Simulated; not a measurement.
# O6Se2Tl6N2, r2SCAN: a self-consistent calculation at fixed positions

Program: an electronic-structure code (development build), plane waves with its own PAW datasets. The cell is a known structure type with other elements put in, then strained and with its atoms displaced. It was generated, and needn't be a real material.

## Input

Lengths are in Å, energies in eV and positions fractional. Keys for the starting density, mixing and convergence are left out.

```yaml
crystal:
  lattice:
    - [4.887058, 2.456369, 4.335444]
    - [-4.662345, 2.62824, 3.973872]
    - [0.261201, -5.241812, 4.255962]
  atoms:
    - { symbol: O, position: [0.178743, 0.114251, 0.864888] }
    - { symbol: O, position: [0.824369, 0.205061, 0.138715] }
    - { symbol: O, position: [0.125647, 0.839031, 0.152789] }
    - { symbol: O, position: [0.338127, 0.658319, 0.68185] }
    - { symbol: O, position: [0.629865, 0.703324, 0.389754] }
    - { symbol: O, position: [0.663804, 0.368027, 0.623202] }
    - { symbol: Se, position: [0.028545, 0.99735, 0.987841] }
    - { symbol: Se, position: [0.509076, 0.516001, 0.520516] }
    - { symbol: Tl, position: [0.989193, 0.829544, 0.491605] }
    - { symbol: Tl, position: [0.530654, 0.011265, 0.836795] }
    - { symbol: Tl, position: [0.876019, 0.52364, 0.997587] }
    - { symbol: Tl, position: [0.00825, 0.356752, 0.509466] }
    - { symbol: Tl, position: [0.326788, 0.478204, 0.020967] }
    - { symbol: Tl, position: [0.471771, 0.015399, 0.296775] }
    - { symbol: "N", position: [0.84469, 0.868646, 0.848911] }
    - { symbol: "N", position: [0.373848, 0.341803, 0.36623] }
kpoints:
  mp_grid: { grid: [3, 3, 3], shift: [0.5, 0.0, 0.5] }
magnetization:
  spin_polarized: false
scf:
  occupations: { method: gaussian, width: 0.0196 }
  lower_state_search: "off"
hamiltonian:
  pseudopotentials: { kind: paw }
  xc: r2scan
basis:
  ecutwfc: 500
```

## Result

- Free energy: -83873.1093 eV per cell, -5242.0693 eV per atom (its zero depends on the PAW datasets)
- Energy extrapolated to zero smearing: -83873.1093 eV per cell
- Valence electrons: 156
- k-points at the start of the run: 14
- Spin: not polarised

Electrons near each atom are the smooth valence density's integral over a sphere (radii in Å: O 0.95, Se 1.40, Tl 1.40, N 1.02). The spheres may overlap, only waves up to 11 Å⁻¹ are summed, and the values aren't ionic charges.

| Atom | Electrons |
|---|---|
| O 1 | 6.11 |
| O 2 | 5.48 |
| O 3 | 5.74 |
| O 4 | 5.64 |
| O 5 | 5.77 |
| O 6 | 5.78 |
| Se 7 | 17.47 |
| Se 8 | 17.06 |
| Tl 9 | 11.22 |
| Tl 10 | 11.22 |
| Tl 11 | 11.23 |
| Tl 12 | 11.20 |
| Tl 13 | 11.20 |
| Tl 14 | 11.25 |
| N 15 | 4.70 |
| N 16 | 4.70 |

Long-wave Fourier components of the smooth valence density, as its integral over the cell times exp(-iG·r), in electrons:

| h k l | d, Å | Re | Im |
|---|---|---|---|
| 1 0 0 | 6.905 | 1.40 | -2.79 |
| 0 0 1 | 6.680 | 2.05 | 1.63 |
| 0 1 0 | 6.660 | -0.43 | 2.13 |
| 1 0 1 | 5.191 | 19.6 | -5.90 |
| 1 1 0 | 4.825 | 14.9 | 0.69 |
| 0 1 1 | 4.814 | 23.3 | -5.36 |
| 1 -1 0 | 4.762 | 15.5 | -5.34 |
| 0 1 -1 | 4.624 | 24.7 | -2.05 |
| 1 0 -1 | 4.488 | 23.0 | -5.80 |
| 1 1 1 | 4.178 | -1.37 | 6.96 |
| 1 -1 1 | 4.014 | -7.20 | 1.10 |
| 1 -1 -1 | 3.754 | -0.90 | -5.92 |
| 1 1 -1 | 3.690 | -3.30 | 0.22 |
| 2 0 0 | 3.452 | 36.0 | 7.25 |

This state isn't known to be the ground state.
